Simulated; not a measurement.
# Bi2CdSnRh3, r2SCAN: a self-consistent calculation at fixed positions

Program: an electronic-structure code (development build), plane waves with its own PAW datasets. The cell is a crystal's, with a point defect. It was generated, and needn't be a real material.

## Input

Lengths are in Å, energies in eV and positions fractional. Keys for the starting density, mixing and convergence are left out.

```yaml
crystal:
  lattice:
    - [-3.728181, 3.794193, 3.25702]
    - [3.776472, -3.746846, 3.258123]
    - [3.812827, 3.831492, -3.201749]
  atoms:
    - { symbol: Bi, position: [0.502383, 0.999562, 0.493063] }
    - { symbol: Bi, position: [0.958836, 0.459841, 0.459052] }
    - { symbol: Cd, position: [0.52613, 0.50472, 0.001372] }
    - { symbol: Sn, position: [0.984733, 0.984767, 0.981367] }
    - { symbol: Rh, position: [0.399769, 0.408867, 0.349621] }
    - { symbol: Rh, position: [0.620673, 0.939397, 0.013083] }
    - { symbol: Rh, position: [0.042532, 0.010173, 0.621525] }
kpoints:
  mp_grid: { grid: [4, 4, 4], shift: [0.5, 0.0, 0.0] }
magnetization:
  spin_polarized: false
scf:
  occupations: { method: fermi_dirac }
  lower_state_search: "off"
hamiltonian:
  pseudopotentials: { kind: paw }
  xc: r2scan
basis:
  ecutwfc: 500
```

## Result

- Free energy: -58370.8875 eV per cell, -8338.6982 eV per atom (its zero depends on the PAW datasets)
- Energy extrapolated to zero smearing: -58370.8073 eV per cell
- Valence electrons: 115
- k-points at the start of the run: 32
- Spin: not polarised

Electrons near each atom are the smooth valence density's integral over a sphere (radii in Å: Bi 1.40, Cd 1.40, Sn 1.40, Rh 1.40). The spheres may overlap, only waves up to 11 Å⁻¹ are summed, and the values aren't ionic charges.

| Atom | Electrons |
|---|---|
| Bi 1 | 12.70 |
| Bi 2 | 12.72 |
| Cd 3 | 18.80 |
| Sn 4 | 12.65 |
| Rh 5 | 16.06 |
| Rh 6 | 16.38 |
| Rh 7 | 16.09 |

Long-wave Fourier components of the smooth valence density, as its integral over the cell times exp(-iG·r), in electrons:

| h k l | d, Å | Re | Im |
|---|---|---|---|
| 0 0 1 | 5.438 | 0.76 | -5.32 |
| 1 -1 0 | 5.319 | 27.7 | 9.04 |
| 1 0 0 | 4.988 | -14.2 | 4.60 |
| 0 1 0 | 4.979 | 9.95 | -4.67 |
| 0 1 -1 | 4.918 | 9.24 | -7.52 |
| 1 0 -1 | 4.907 | -15.7 | -0.61 |
| 1 -1 1 | 3.812 | 25.9 | 13.6 |
| 1 -1 -1 | 3.794 | 19.2 | 8.19 |
| 1 1 -1 | 3.257 | 6.94 | -4.70 |
| 1 0 1 | 3.064 | -17.3 | 28.9 |
| 0 1 1 | 3.058 | -2.96 | 27.9 |
| 0 1 -2 | 3.015 | 2.44 | 27.2 |
| 1 0 -2 | 3.009 | -14.5 | 26.3 |
| 2 -1 0 | 3.005 | -6.94 | -19.5 |

This state isn't known to be the ground state.
